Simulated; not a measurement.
# LaFeGe3, PBE: a self-consistent calculation at fixed positions

Program: an electronic-structure code (development build), plane waves with its own PAW datasets. The cell matches entry 2204979 of the Crystallography Open Database, at 1.040 times its volume per atom.

## Input

Lengths are in Å, energies in eV and positions fractional. Keys for the starting density, mixing and convergence are left out.

```yaml
crystal:
  lattice:
    - [0.0, 4.423752, 0.0]
    - [4.423752, 0.0, 0.0]
    - [2.211876, 2.211876, -5.052257]
  atoms:
    - { symbol: La, position: [0.0, 0.0, 0.0] }
    - { symbol: Fe, position: [0.6636, 0.6636, 0.6728] }
    - { symbol: Ge, position: [0.43307, 0.43307, 0.13386] }
    - { symbol: Ge, position: [0.75686, 0.25686, 0.48628] }
    - { symbol: Ge, position: [0.25686, 0.75686, 0.48628] }
kpoints:
  mp_grid: { grid: [5, 5, 4], shift: [0.5, 0.5, 0.0] }
magnetization:
  spin_polarized: false
scf:
  occupations: { method: fermi_dirac }
  lower_state_search: "off"
hamiltonian:
  pseudopotentials: { kind: paw }
  xc: pbe
basis:
  ecutwfc: 420
```

## Result

- Free energy: -23618.1686 eV per cell, -4723.6337 eV per atom (its zero depends on the PAW datasets)
- Energy extrapolated to zero smearing: -23618.1218 eV per cell
- Valence electrons: 69
- k-points at the start of the run: 33
- Spin: not polarised

Electrons near each atom are the smooth valence density's integral over a sphere (radii in Å: La 1.40, Fe 1.40, Ge 1.40). The spheres may overlap, only waves up to 11 Å⁻¹ are summed, and the values aren't ionic charges.

| Atom | Electrons |
|---|---|
| La 1 | 8.23 |
| Fe 2 | 15.96 |
| Ge 3 | 12.97 |
| Ge 4 | 13.01 |
| Ge 5 | 13.01 |

Long-wave Fourier components of the smooth valence density, as its integral over the cell times exp(-iG·r), in electrons:

| h k l | d, Å | Re | Im |
|---|---|---|---|
| 0 0 1 | 5.052 | -15.1 | 1.46 |
| 0 1 0 | 4.052 | -11.0 | 6.82 |
| 0 1 1 | 4.052 | -11.0 | -6.82 |
| 1 0 0 | 4.052 | -11.0 | 6.82 |
| 1 0 1 | 4.052 | -11.0 | -6.82 |
| 1 1 1 | 3.128 | 6.09 | 0.00 |
| 1 -1 0 | 3.128 | 6.09 | 0.00 |
| 0 1 2 | 2.680 | 11.1 | 7.99 |
| 0 1 -1 | 2.680 | 11.1 | -7.99 |
| 1 0 2 | 2.680 | 11.1 | 7.99 |
| 1 0 -1 | 2.680 | 11.1 | -7.99 |
| 1 1 0 | 2.660 | 22.0 | -4.24 |
| 1 1 2 | 2.660 | 22.0 | 4.23 |
| 1 -1 1 | 2.660 | 22.0 | 4.23 |

This state isn't known to be the ground state.
